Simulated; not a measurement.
# LaMg, r2SCAN: a self-consistent calculation at fixed positions

Program: an electronic-structure code (development build), plane waves with its own PAW datasets. The cell is a known structure type with other elements put in, at an estimated volume. It was generated, and needn't be a real material.

## Input

Lengths are in Å, energies in eV and positions fractional. Keys for the starting density, mixing and convergence are left out.

```yaml
crystal:
  lattice:
    - [3.952732, 0.0, 0.0]
    - [0.0, 3.952732, 0.0]
    - [0.0, 0.0, 3.952732]
  atoms:
    - { symbol: La, position: [0.0, 0.0, 0.0] }
    - { symbol: Mg, position: [0.5, 0.5, 0.5] }
kpoints:
  mp_grid: { grid: [5, 5, 5], shift: [0.5, 0.5, 0.5] }
magnetization:
  spin_polarized: false
scf:
  occupations: { method: fermi_dirac }
  lower_state_search: "off"
hamiltonian:
  pseudopotentials: { kind: paw }
  xc: r2scan
basis:
  ecutwfc: 500
```

## Result

- Free energy: -8191.3383 eV per cell, -4095.6692 eV per atom (its zero depends on the PAW datasets)
- Energy extrapolated to zero smearing: -8191.2911 eV per cell
- Valence electrons: 21
- k-points at the start of the run: 10
- Spin: not polarised

Electrons near each atom are the smooth valence density's integral over a sphere (radii in Å: La 1.40, Mg 1.40). The spheres may overlap, only waves up to 11 Å⁻¹ are summed, and the values aren't ionic charges.

| Atom | Electrons |
|---|---|
| La 1 | 8.18 |
| Mg 2 | 8.90 |

Long-wave Fourier components of the smooth valence density, as its integral over the cell times exp(-iG·r), in electrons:

| h k l | d, Å | Re | Im |
|---|---|---|---|
| 0 0 1 | 3.953 | -2.15 | 0.00 |
| 0 1 0 | 3.953 | -2.15 | 0.00 |
| 1 0 0 | 3.953 | -2.15 | 0.00 |
| 0 1 1 | 2.795 | 10.3 | 0.00 |
| 0 1 -1 | 2.795 | 10.3 | 0.00 |
| 1 0 1 | 2.795 | 10.3 | 0.00 |
| 1 0 -1 | 2.795 | 10.3 | 0.00 |
| 1 1 0 | 2.795 | 10.3 | 0.00 |
| 1 -1 0 | 2.795 | 10.3 | 0.00 |
| 1 1 1 | 2.282 | -3.90 | 0.00 |
| 1 1 -1 | 2.282 | -3.90 | 0.00 |
| 1 -1 1 | 2.282 | -3.90 | 0.00 |
| 1 -1 -1 | 2.282 | -3.90 | 0.00 |
| 0 0 2 | 1.976 | 7.13 | 0.00 |

This state isn't known to be the ground state.
